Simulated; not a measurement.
# PtF6Zn, a composed functional: a self-consistent calculation at fixed positions

Program: an electronic-structure code (development build), plane waves with its own PAW datasets. The cell is strained, with displaced atoms. It was generated, and needn't be a real material.

## Input

Lengths are in Å, energies in eV and positions fractional. Keys for the starting density, mixing and convergence are left out.

```yaml
crystal:
  lattice:
    - [2.595555, 4.381175, -0.042252]
    - [-2.43894, 4.290753, -0.119187]
    - [0.018963, -2.976862, 4.72571]
  atoms:
    - { symbol: Pt, position: [0.992147, 0.053723, 0.012972] }
    - { symbol: F, position: [0.271458, 0.651246, 0.770627] }
    - { symbol: F, position: [0.903471, 0.273913, 0.766968] }
    - { symbol: F, position: [0.661597, 0.856881, 0.755071] }
    - { symbol: F, position: [0.758947, 0.366087, 0.236132] }
    - { symbol: F, position: [0.179259, 0.719859, 0.273652] }
    - { symbol: F, position: [0.383047, 0.106809, 0.250866] }
    - { symbol: Zn, position: [0.466977, 0.527796, 0.494675] }
kpoints:
  mp_grid: { grid: [3, 3, 2], shift: [0, 0, 0] }
magnetization:
  spin_polarized: false
scf:
  occupations: { method: fermi_dirac, width: 0.0105 }
hamiltonian:
  pseudopotentials: { kind: paw }
  xc: { preset: r2scan0, exx: 0.29 }
basis:
  ecutwfc: 500
```

## Result

The hybrid ran on the mesh above. Its free energy and density were then corrected to a 4×5×4 mesh, by adding the change that an r2SCAN run showed between the two meshes.

- Free energy: -20707.9487 eV per cell, -2588.4936 eV per atom (its zero depends on the PAW datasets)
- Valence electrons: 72
- k-points at the start of the run: 10
- Spin: not polarised

Electrons near each atom are the smooth valence density's integral over a sphere (radii in Å: Pt 1.40, F 0.96, Zn 1.40). The spheres may overlap, only waves up to 11 Å⁻¹ are summed, and the values aren't ionic charges.

| Atom | Electrons |
|---|---|
| Pt 1 | 17.65 |
| F 2 | 6.78 |
| F 3 | 6.74 |
| F 4 | 6.80 |
| F 5 | 6.92 |
| F 6 | 6.87 |
| F 7 | 6.82 |
| Zn 8 | 12.68 |

Long-wave Fourier components of the smooth valence density, as the integral over the cell of the density times exp(-iG·r), in electrons:

| h k l | d, Å | Re | Im |
|---|---|---|---|
| 0 0 1 | 4.668 | 5.24 | -1.41 |
| 1 0 0 | 4.226 | 3.21 | -2.35 |
| 1 1 -1 | 4.183 | 2.99 | -2.68 |
| 0 1 0 | 4.044 | 1.73 | -1.12 |
| 0 1 -1 | 3.729 | 26.2 | -5.95 |
| 1 0 -1 | 3.724 | 27.2 | 1.85 |
| 1 1 0 | 3.623 | 25.6 | -6.01 |
| 1 1 -2 | 2.775 | 15.0 | -0.82 |
| 1 0 1 | 2.756 | 12.2 | 4.77 |
| 0 1 1 | 2.652 | 10.6 | -6.02 |
| 2 1 -1 | 2.545 | 0.81 | 3.17 |
| 1 -1 0 | 2.515 | 0.55 | 8.64 |
| 1 2 -1 | 2.465 | 5.31 | -6.34 |
| 0 1 -2 | 2.394 | 3.93 | -0.24 |

This state isn't known to be the ground state.
